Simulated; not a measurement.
# Y3Tl3Mg3, a composed functional: a self-consistent calculation at fixed positions

Program: an electronic-structure code (development build), plane waves with its own PAW datasets. The cell is a known structure type with other elements put in, then strained and with its atoms displaced. It was generated, and needn't be a real material.

## Input

Lengths are in Å, energies in eV and positions fractional. Keys for the starting density, mixing and convergence are left out.

```yaml
crystal:
  lattice:
    - [3.676661, 6.490627, -0.107664]
    - [-3.960215, 6.654337, -0.146836]
    - [0.023822, -0.089357, 4.708164]
  atoms:
    - { symbol: "Y", position: [0.5818, 0.444306, 0.51763] }
    - { symbol: "Y", position: [0.441006, 0.994889, 0.487659] }
    - { symbol: "Y", position: [0.976012, 0.611307, 0.523245] }
    - { symbol: Tl, position: [0.320956, 0.350722, 0.981253] }
    - { symbol: Tl, position: [0.661936, 0.677676, 0.03345] }
    - { symbol: Tl, position: [0.017078, 0.002539, 0.511198] }
    - { symbol: Mg, position: [0.242862, 0.758429, 0.011456] }
    - { symbol: Mg, position: [0.727582, 0.037189, 0.992201] }
    - { symbol: Mg, position: [0.996165, 0.236126, 0.048383] }
kpoints:
  mp_grid: { grid: [3, 3, 4], shift: [0.0, 0.5, 0.5] }
magnetization:
  spin_polarized: false
scf:
  occupations: { method: fermi_dirac }
  lower_state_search: "off"
hamiltonian:
  pseudopotentials: { kind: paw }
  xc: { exchange: r2scan, correlation: pbe }
basis:
  ecutwfc: 500
```

## Result

- Free energy: -51730.5311 eV per cell, -5747.8368 eV per atom (its zero depends on the PAW datasets)
- Energy extrapolated to zero smearing: -51730.5031 eV per cell
- Valence electrons: 102
- k-points at the start of the run: 18
- Spin: not polarised

Electrons near each atom are the smooth valence density's integral over a sphere (radii in Å: Y 1.40, Tl 1.40, Mg 1.40). The spheres may overlap, only waves up to 11 Å⁻¹ are summed, and the values aren't ionic charges.

| Atom | Electrons |
|---|---|
| Y 1 | 8.71 |
| Y 2 | 8.74 |
| Y 3 | 8.72 |
| Tl 4 | 11.47 |
| Tl 5 | 11.54 |
| Tl 6 | 11.47 |
| Mg 7 | 8.92 |
| Mg 8 | 8.91 |
| Mg 9 | 8.88 |

Long-wave Fourier components of the smooth valence density, as the integral over the cell of the density times exp(-iG·r), in electrons:

| h k l | d, Å | Re | Im |
|---|---|---|---|
| 0 1 0 | 6.724 | 3.30 | 1.81 |
| 1 1 0 | 6.564 | 3.57 | -1.32 |
| 1 0 0 | 6.479 | 1.19 | 0.87 |
| 0 0 1 | 4.705 | 11.5 | -1.54 |
| 0 1 -1 | 3.906 | -4.92 | -1.85 |
| 1 1 -1 | 3.895 | 2.89 | 1.36 |
| 1 2 0 | 3.868 | 11.1 | -0.02 |
| 1 0 -1 | 3.828 | -5.74 | -0.83 |
| 1 -1 0 | 3.816 | 9.56 | 3.92 |
| 0 1 1 | 3.807 | -3.86 | -3.81 |
| 1 0 1 | 3.787 | -3.75 | -1.83 |
| 1 1 1 | 3.757 | -8.25 | 2.67 |
| 2 1 0 | 3.728 | 12.7 | -6.42 |
| 0 2 0 | 3.362 | 3.75 | -4.44 |

This state isn't known to be the ground state.
